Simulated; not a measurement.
# Ag2As2Se4, r2SCAN: a self-consistent calculation at fixed positions

Program: an electronic-structure code (development build), plane waves with its own PAW datasets. The cell is strained, with displaced atoms. It was generated, and needn't be a real material.

## Input

Lengths are in Å, energies in eV and positions fractional. Keys for the starting density, mixing and convergence are left out.

```yaml
crystal:
  lattice:
    - [5.931186, 3.391526, -0.134157]
    - [-2.01036, 3.449201, 0.07222]
    - [-2.172729, 1.200661, 7.075932]
  atoms:
    - { symbol: Ag, position: [0.22834, 0.224389, 0.497135] }
    - { symbol: Ag, position: [0.751558, 0.775106, 0.454388] }
    - { symbol: As, position: [0.043696, 0.938543, 0.01845] }
    - { symbol: As, position: [0.521412, 0.593663, 0.959363] }
    - { symbol: Se, position: [0.117548, 0.650809, 0.794627] }
    - { symbol: Se, position: [0.620366, 0.099686, 0.72546] }
    - { symbol: Se, position: [0.411292, 0.856243, 0.246631] }
    - { symbol: Se, position: [0.881828, 0.318771, 0.272306] }
kpoints:
  mp_grid: { grid: [3, 5, 3], shift: [0.0, 0.0, 0.0] }
magnetization:
  spin_polarized: false
scf:
  occupations: { method: cold, width: 0.1384 }
  lower_state_search: "off"
hamiltonian:
  pseudopotentials: { kind: paw }
  xc: r2scan
basis:
  ecutwfc: 500
```

## Result

- Free energy: -46849.0622 eV per cell, -5856.1328 eV per atom (its zero depends on the PAW datasets)
- Energy extrapolated to zero smearing: -46849.0622 eV per cell
- Valence electrons: 132
- k-points at the start of the run: 23
- Spin: not polarised

Electrons near each atom are the smooth valence density's integral over a sphere (radii in Å: Ag 1.40, As 1.40, Se 1.40). The spheres may overlap, only waves up to 11 Å⁻¹ are summed, and the values aren't ionic charges.

| Atom | Electrons |
|---|---|
| Ag 1 | 17.91 |
| Ag 2 | 18.05 |
| As 3 | 13.67 |
| As 4 | 13.63 |
| Se 5 | 14.94 |
| Se 6 | 14.94 |
| Se 7 | 14.92 |
| Se 8 | 15.02 |

Long-wave Fourier components of the smooth valence density, as the integral over the cell of the density times exp(-iG·r), in electrons:

| h k l | d, Å | Re | Im |
|---|---|---|---|
| 0 0 1 | 7.010 | -7.33 | -4.08 |
| 1 0 0 | 6.699 | 0.65 | 0.66 |
| 1 0 -1 | 5.404 | -4.76 | -3.59 |
| 1 0 1 | 4.427 | 5.02 | -9.41 |
| 0 1 1 | 3.874 | -7.14 | 12.9 |
| 0 1 0 | 3.802 | 11.0 | 11.7 |
| 0 0 2 | 3.505 | 0.88 | 16.4 |
| 1 -1 -1 | 3.438 | -17.1 | -1.66 |
| 1 0 -2 | 3.393 | 9.35 | -8.70 |
| 1 1 0 | 3.383 | -6.47 | -7.18 |
| 2 0 0 | 3.350 | 0.53 | -12.8 |
| 2 0 -1 | 3.285 | 0.58 | -8.73 |
| 1 1 1 | 3.276 | 1.82 | 0.66 |
| 1 -1 0 | 3.235 | 0.41 | 7.20 |

This state isn't known to be the ground state.
